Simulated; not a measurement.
# HfO2, PBE: a self-consistent calculation at fixed positions

Program: an electronic-structure code (development build), plane waves with its own PAW datasets. The cell matches entry 9009016 of the Crystallography Open Database, at 1.044 times its volume per atom.

## Input

Lengths are in Å, energies in eV and positions fractional. Keys for the starting density, mixing and convergence are left out.

```yaml
crystal:
  lattice:
    - [0.0, 2.594626, 2.594626]
    - [2.594626, 0.0, 2.594626]
    - [2.594626, 2.594626, 0.0]
  atoms:
    - { symbol: Hf, position: [0.0, 0.0, 0.0] }
    - { symbol: O, position: [0.25, 0.25, 0.25] }
    - { symbol: O, position: [0.75, 0.75, 0.75] }
kpoints:
  mp_grid: { grid: [6, 6, 6], shift: [0.0, 0.0, 0.0] }
magnetization:
  spin_polarized: false
scf:
  occupations: { method: fermi_dirac }
  lower_state_search: "off"
hamiltonian:
  pseudopotentials: { kind: paw }
  xc: pbe
basis:
  ecutwfc: 420
```

## Result

- Free energy: -16861.3401 eV per cell, -5620.4467 eV per atom (its zero depends on the PAW datasets)
- Energy extrapolated to zero smearing: -16861.3401 eV per cell
- Valence electrons: 38
- k-points at the start of the run: 16
- Spin: not polarised

Electrons near each atom are the smooth valence density's integral over a sphere (radii in Å: Hf 1.40, O 0.95). The spheres may overlap, only waves up to 11 Å⁻¹ are summed, and the values aren't ionic charges.

| Atom | Electrons |
|---|---|
| Hf 1 | 23.91 |
| O 2 | 5.76 |
| O 3 | 5.76 |

Long-wave Fourier components of the smooth valence density, as its integral over the cell times exp(-iG·r), in electrons:

| h k l | d, Å | Re | Im |
|---|---|---|---|
| 0 0 1 | 2.996 | 17.3 | 0.00 |
| 0 1 0 | 2.996 | 17.3 | 0.00 |
| 1 0 0 | 2.996 | 17.3 | 0.00 |
| 1 1 1 | 2.996 | 17.3 | 0.00 |
| 0 1 1 | 2.595 | 7.41 | 0.00 |
| 1 0 1 | 2.595 | 7.41 | 0.00 |
| 1 1 0 | 2.595 | 7.41 | 0.00 |
| 1 2 1 | 1.835 | 16.3 | 0.00 |
| 2 1 1 | 1.835 | 16.3 | 0.00 |
| 0 1 -1 | 1.835 | 16.3 | 0.00 |
| 1 0 -1 | 1.835 | 16.3 | 0.00 |
| 1 1 2 | 1.835 | 16.3 | 0.00 |
| 1 -1 0 | 1.835 | 16.3 | 0.00 |
| 0 1 2 | 1.565 | 8.47 | 0.00 |

This state isn't known to be the ground state.
